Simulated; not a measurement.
# AlSn7O16, PBE +U: a self-consistent calculation at fixed positions

Program: an electronic-structure code (development build), plane waves with its own PAW datasets. The cell is a crystal's, with a point defect. It was generated, and needn't be a real material.

## Input

Lengths are in Å, energies in eV and positions fractional. Keys for the starting density, mixing and convergence are left out.

```yaml
crystal:
  lattice:
    - [4.78199714, 4.78199714, 0.0]
    - [-4.78199714, 4.78199714, 0.0]
    - [0.0, 0.0, 6.31223623]
  atoms:
    - { symbol: Al, position: [0.0, 0.990838973, 0.988315016] }
    - { symbol: Sn, position: [0.0, 0.990838973, 0.511684984] }
    - { symbol: Sn, position: [0.5, 0.5, 0.0] }
    - { symbol: Sn, position: [0.5, 0.5, 0.5] }
    - { symbol: Sn, position: [0.5, 0.0, 0.25] }
    - { symbol: Sn, position: [0.5, 0.0, 0.75] }
    - { symbol: Sn, position: [0.0, 0.514243492, 0.25] }
    - { symbol: Sn, position: [0.0, 0.5, 0.75] }
    - { symbol: O, position: [0.304, 0.0, 0.0] }
    - { symbol: O, position: [0.304, 0.0, 0.5] }
    - { symbol: O, position: [0.804, 0.5, 0.0] }
    - { symbol: O, position: [0.804, 0.5, 0.5] }
    - { symbol: O, position: [0.696, 0.0, 0.0] }
    - { symbol: O, position: [0.696, 0.0, 0.5] }
    - { symbol: O, position: [0.196, 0.5, 0.0] }
    - { symbol: O, position: [0.196, 0.5, 0.5] }
    - { symbol: O, position: [0.5, 0.696, 0.25] }
    - { symbol: O, position: [0.5, 0.696, 0.75] }
    - { symbol: O, position: [0.0, 0.196, 0.25], spin: 1.0 }
    - { symbol: O, position: [0.0, 0.196, 0.75] }
    - { symbol: O, position: [0.5, 0.304, 0.25] }
    - { symbol: O, position: [0.5, 0.304, 0.75] }
    - { symbol: O, position: [0.0, 0.804, 0.25] }
    - { symbol: O, position: [0.0, 0.804, 0.75] }
kpoints:
  mp_grid: { grid: [3, 3, 3], shift: [0.0, 0.0, 0.0] }
magnetization:
  spin_polarized: true
scf:
  occupations: { method: gaussian, width: 0.0624 }
hamiltonian:
  pseudopotentials: { kind: paw }
  xc: pbe
  hubbard:
    projectors: all-electron-ortho-atomic
    sites: [{ species: O, l: p, u_eff: 8.05 }]
basis:
  ecutwfc: 420
```

## Result

- Free energy: -51740.9583 eV per cell, -2155.8733 eV per atom (its zero depends on the PAW datasets)
- Energy extrapolated to zero smearing: -51740.9583 eV per cell
- Valence electrons: 197
- k-points at the start of the run: 10
- Spin: collinear
- Total spin moment of the cell: about 1.0 μB

Electrons near each atom are the smooth valence density's integral over a sphere (radii in Å: Al 1.40, Sn 1.40, O 0.95). The spheres may overlap, only waves up to 11 Å⁻¹ are summed, and the values aren't ionic charges. The spin moments are the program's own, from other spheres that don't overlap.

| Atom | Electrons | Spin moment, μB |
|---|---|---|
| Al 1 | 2.38 | 0.00 |
| Sn 2 | 12.61 | 0.00 |
| Sn 3 | 12.58 | 0.00 |
| Sn 4 | 12.58 | 0.00 |
| Sn 5 | 12.59 | 0.00 |
| Sn 6 | 12.58 | 0.00 |
| Sn 7 | 12.62 | 0.00 |
| Sn 8 | 12.58 | 0.00 |
| O 9 | 5.84 | 0.01 |
| O 10 | 5.88 | 0.01 |
| O 11 | 5.87 | 0.00 |
| O 12 | 5.88 | 0.00 |
| O 13 | 5.84 | 0.01 |
| O 14 | 5.88 | 0.01 |
| O 15 | 5.87 | 0.00 |
| O 16 | 5.88 | 0.00 |
| O 17 | 5.88 | 0.00 |
| O 18 | 5.88 | 0.00 |
| O 19 | 5.52 | 0.85 |
| O 20 | 5.85 | 0.00 |
| O 21 | 5.88 | 0.00 |
| O 22 | 5.88 | 0.00 |
| O 23 | 5.87 | 0.00 |
| O 24 | 5.90 | 0.00 |

Long-wave Fourier components of the smooth valence density, as its integral over the cell times exp(-iG·r), in electrons:

| h k l | d, Å | Re | Im |
|---|---|---|---|
| 0 1 0 | 6.763 | -10.0 | 2.08 |
| 1 0 0 | 6.763 | -10.3 | 0.00 |
| 0 0 1 | 6.312 | -9.81 | 1.28 |
| 1 1 0 | 4.782 | -9.39 | 1.88 |
| 1 -1 0 | 4.782 | -9.39 | -1.88 |
| 0 1 1 | 4.614 | -7.87 | 0.40 |
| 0 1 -1 | 4.614 | -10.3 | -1.45 |
| 1 0 1 | 4.614 | -9.21 | 1.17 |
| 1 0 -1 | 4.614 | -9.21 | -1.17 |
| 1 1 1 | 3.812 | -7.51 | 0.34 |
| 1 1 -1 | 3.812 | -9.71 | -1.32 |
| 1 -1 1 | 3.812 | -9.71 | 1.32 |
| 1 -1 -1 | 3.812 | -7.51 | -0.34 |
| 0 2 0 | 3.381 | 70.0 | -0.23 |

This state isn't known to be the ground state.
